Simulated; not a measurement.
# MnO3La, r2SCAN +U: a self-consistent calculation at fixed positions

Program: an electronic-structure code (development build), plane waves with its own PAW datasets. The cell is a known structure type with other elements put in, at an estimated volume. It was generated, and needn't be a real material.

## Input

Lengths are in Å, energies in eV and positions fractional. Keys for the starting density, mixing and convergence are left out.

```yaml
crystal:
  lattice:
    - [3.95650751, 0.0, 0.0]
    - [0.0, 3.95650751, 0.0]
    - [0.0, 0.0, 3.95650751]
  atoms:
    - { symbol: Mn, position: [0.0, 0.0, 0.0], spin: 4.0 }
    - { symbol: O, position: [0.5, 0.0, 0.0] }
    - { symbol: O, position: [0.0, 0.5, 0.0] }
    - { symbol: O, position: [0.0, 0.0, 0.5] }
    - { symbol: La, position: [0.5, 0.5, 0.5] }
kpoints:
  mp_grid: { grid: [5, 5, 5], shift: [0.5, 0.5, 0.5] }
magnetization:
  spin_polarized: true
scf:
  occupations: { method: gaussian, width: 0.0388 }
hamiltonian:
  pseudopotentials: { kind: paw }
  xc: r2scan
  hubbard:
    projectors: all-electron-ortho-atomic
    sites: [{ species: Mn, l: d, u_eff: 5.49 }]
basis:
  ecutwfc: 500
```

## Result

- Free energy: -11879.1174 eV per cell, -2375.8235 eV per atom (its zero depends on the PAW datasets)
- Energy extrapolated to zero smearing: -11879.1166 eV per cell
- Valence electrons: 44
- k-points at the start of the run: 10
- Spin: collinear
- Total spin moment of the cell: about 4.0 μB

Electrons near each atom are the smooth valence density's integral over a sphere (radii in Å: Mn 1.40, O 0.95, La 1.40). The spheres may overlap, only waves up to 11 Å⁻¹ are summed, and the values aren't ionic charges. The spin moments are the program's own, from other spheres that don't overlap.

| Atom | Electrons | Spin moment, μB |
|---|---|---|
| Mn 1 | 15.15 | 3.68 |
| O 2 | 5.73 | -0.08 |
| O 3 | 5.73 | -0.08 |
| O 4 | 5.73 | -0.08 |
| La 5 | 8.01 | 0.01 |

Eigenvalues of the Hubbard occupation matrices (spin up; spin down):

- Mn 1 3d: 0.81 0.81 1.00 1.00 1.00; 0.05 0.05 0.05 0.14 0.14

Long-wave Fourier components of the smooth valence density, as its integral over the cell times exp(-iG·r), in electrons:

| h k l | d, Å | Re | Im |
|---|---|---|---|
| 0 0 1 | 3.957 | 11.1 | 0.00 |
| 0 1 0 | 3.957 | 11.1 | 0.00 |
| 1 0 0 | 3.957 | 11.1 | 0.00 |
| 0 1 1 | 2.798 | 8.96 | 0.00 |
| 0 1 -1 | 2.798 | 8.96 | 0.00 |
| 1 0 1 | 2.798 | 8.96 | 0.00 |
| 1 0 -1 | 2.798 | 8.96 | 0.00 |
| 1 1 0 | 2.798 | 8.96 | 0.00 |
| 1 -1 0 | 2.798 | 8.96 | 0.00 |
| 1 1 1 | 2.284 | -4.53 | 0.00 |
| 1 1 -1 | 2.284 | -4.53 | 0.00 |
| 1 -1 1 | 2.284 | -4.53 | 0.00 |
| 1 -1 -1 | 2.284 | -4.53 | 0.00 |
| 0 0 2 | 1.978 | 17.7 | 0.00 |

This state isn't known to be the ground state.
